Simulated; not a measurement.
# Ti9HRh2Sb4, BLYP: a self-consistent calculation at fixed positions

Program: an electronic-structure code (development build), plane waves with its own PAW datasets. The cell is a crystal's, with a point defect. It was generated, and needn't be a real material.

## Input

Lengths are in Å, energies in eV and positions fractional. Keys for the starting density, mixing and convergence are left out.

```yaml
crystal:
  lattice:
    - [-0.25531, -0.055197, 5.313122]
    - [5.156153, -5.187011, 2.459122]
    - [5.370066, 5.145614, -2.962919]
  atoms:
    - { symbol: Ti, position: [0.195362, 0.858478, 0.272848] }
    - { symbol: Ti, position: [0.046481, 0.70912, 0.848065] }
    - { symbol: Ti, position: [0.781597, 0.147137, 0.695876] }
    - { symbol: H, position: [0.928698, 0.265171, 0.137725] }
    - { symbol: Ti, position: [0.312852, 0.253832, 0.869023] }
    - { symbol: Ti, position: [0.448119, 0.850016, 0.725595] }
    - { symbol: Ti, position: [0.705268, 0.69374, 0.148466] }
    - { symbol: Ti, position: [0.585707, 0.155604, 0.274784] }
    - { symbol: Ti, position: [0.742553, 0.50549, 0.483819] }
    - { symbol: Ti, position: [0.232808, 0.474382, 0.490728] }
    - { symbol: Rh, position: [0.273145, 0.006376, 0.016516] }
    - { symbol: Rh, position: [0.736677, 0.019511, 0.003187] }
    - { symbol: Sb, position: [0.68164, 0.497469, 0.827802] }
    - { symbol: Sb, position: [0.169832, 0.183346, 0.525402] }
    - { symbol: Sb, position: [0.31247, 0.499261, 0.171889] }
    - { symbol: Sb, position: [0.848489, 0.84265, 0.505515] }
kpoints:
  mp_grid: { grid: [4, 3, 3], shift: [0.5, 0.0, 0.5] }
magnetization:
  spin_polarized: false
scf:
  occupations: { method: fermi_dirac, width: 0.0243 }
  lower_state_search: "off"
hamiltonian:
  pseudopotentials: { kind: paw }
  xc: blyp
basis:
  ecutwfc: 420
```

## Result

- Free energy: -61410.2498 eV per cell, -3838.1406 eV per atom (its zero depends on the PAW datasets)
- Energy extrapolated to zero smearing: -61410.2308 eV per cell
- Valence electrons: 203
- k-points at the start of the run: 18
- Spin: not polarised

Electrons near each atom are the smooth valence density's integral over a sphere (radii in Å: Ti 1.40, H 0.66, Rh 1.40, Sb 1.40). The spheres may overlap, only waves up to 11 Å⁻¹ are summed, and the values aren't ionic charges.

| Atom | Electrons |
|---|---|
| Ti 1 | 10.85 |
| Ti 2 | 10.87 |
| Ti 3 | 10.91 |
| H 4 | 0.51 |
| Ti 5 | 11.18 |
| Ti 6 | 10.91 |
| Ti 7 | 10.81 |
| Ti 8 | 10.96 |
| Ti 9 | 11.08 |
| Ti 10 | 11.15 |
| Rh 11 | 16.50 |
| Rh 12 | 16.52 |
| Sb 13 | 13.39 |
| Sb 14 | 13.56 |
| Sb 15 | 13.50 |
| Sb 16 | 13.43 |

Long-wave Fourier components of the smooth valence density, as its integral over the cell times exp(-iG·r), in electrons:

| h k l | d, Å | Re | Im |
|---|---|---|---|
| 0 1 0 | 7.375 | 14.4 | 3.22 |
| 0 0 1 | 7.306 | 7.62 | 5.88 |
| 0 1 1 | 5.245 | 23.7 | 6.22 |
| 0 1 -1 | 5.138 | 10.3 | 3.80 |
| 1 0 -1 | 4.920 | -5.48 | -8.62 |
| 1 1 -1 | 4.748 | -11.8 | 5.91 |
| 1 0 0 | 4.665 | -8.02 | -0.47 |
| 1 1 0 | 4.554 | -7.81 | 9.96 |
| 0 2 0 | 3.688 | 17.7 | -8.40 |
| 1 0 -2 | 3.672 | 19.1 | -5.34 |
| 0 0 2 | 3.653 | 13.0 | 0.24 |
| 1 -1 -1 | 3.650 | -11.4 | -5.80 |
| 1 1 -2 | 3.581 | -20.0 | 0.22 |
| 1 -1 0 | 3.526 | 12.8 | -9.10 |

This state isn't known to be the ground state.
